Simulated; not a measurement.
# Bi2O3HoBr, PBEsol: a self-consistent calculation at fixed positions

Program: an electronic-structure code (development build), plane waves with its own PAW datasets. The cell is a crystal's, with a point defect. It was generated, and needn't be a real material.

## Input

Lengths are in Å, energies in eV and positions fractional. Keys for the starting density, mixing and convergence are left out.

```yaml
crystal:
  lattice:
    - [3.959798, -0.054241, -0.022658]
    - [-0.054241, 3.860763, 0.018618]
    - [-0.053587, 0.044033, 9.22159]
  atoms:
    - { symbol: Bi, position: [0.521823, 0.525133, 0.734846] }
    - { symbol: Bi, position: [0.55735, 0.525678, 0.279898] }
    - { symbol: O, position: [0.523528, 0.934339, 0.855213] }
    - { symbol: O, position: [0.02741, 0.455171, 0.841935] }
    - { symbol: O, position: [0.013394, 0.482537, 0.154948] }
    - { symbol: Ho, position: [0.025499, 0.024135, 0.993348] }
    - { symbol: Br, position: [0.985646, 0.972376, 0.497674] }
kpoints:
  mp_grid: { grid: [5, 5, 2], shift: [0.5, 0.0, 0.5] }
magnetization:
  spin_polarized: false
scf:
  occupations: { method: fermi_dirac, width: 0.0428 }
  lower_state_search: "off"
hamiltonian:
  pseudopotentials: { kind: paw }
  xc: pbesol
total_charge: -2
basis:
  ecutwfc: 420
```

## Result

- Free energy: -40090.1716 eV per cell, -5727.1674 eV per atom (its zero depends on the PAW datasets)
- Energy extrapolated to zero smearing: -40090.0486 eV per cell
- Valence electrons: 78
- k-points at the start of the run: 25
- Spin: not polarised

Electrons near each atom are the smooth valence density's integral over a sphere (radii in Å: Bi 1.40, O 0.95, Ho 1.40, Br 1.40). The spheres may overlap, only waves up to 11 Å⁻¹ are summed, and the values aren't ionic charges.

| Atom | Electrons |
|---|---|
| Bi 1 | 13.17 |
| Bi 2 | 12.97 |
| O 3 | 5.79 |
| O 4 | 5.74 |
| O 5 | 5.66 |
| Ho 6 | 19.24 |
| Br 7 | 6.18 |

Long-wave Fourier components of the smooth valence density, as its integral over the cell times exp(-iG·r), in electrons:

| h k l | d, Å | Re | Im |
|---|---|---|---|
| 0 0 1 | 9.221 | 19.6 | 5.48 |
| 0 0 2 | 4.610 | -4.72 | 8.60 |
| 1 0 0 | 3.958 | 5.59 | 2.19 |
| 0 1 0 | 3.860 | -5.00 | 1.46 |
| 1 0 -1 | 3.652 | 14.5 | -0.10 |
| 1 0 1 | 3.623 | 18.2 | -7.47 |
| 0 1 1 | 3.572 | 10.6 | 0.89 |
| 0 1 -1 | 3.548 | 12.0 | -7.20 |
| 0 0 3 | 3.074 | 4.18 | 2.34 |
| 1 0 -2 | 3.020 | 29.7 | -0.88 |
| 1 0 2 | 2.987 | 27.5 | -9.62 |
| 0 1 2 | 2.973 | 32.0 | 0.47 |
| 0 1 -2 | 2.946 | 33.9 | -7.62 |
| 1 -1 0 | 2.802 | 18.3 | 3.39 |

This state isn't known to be the ground state.
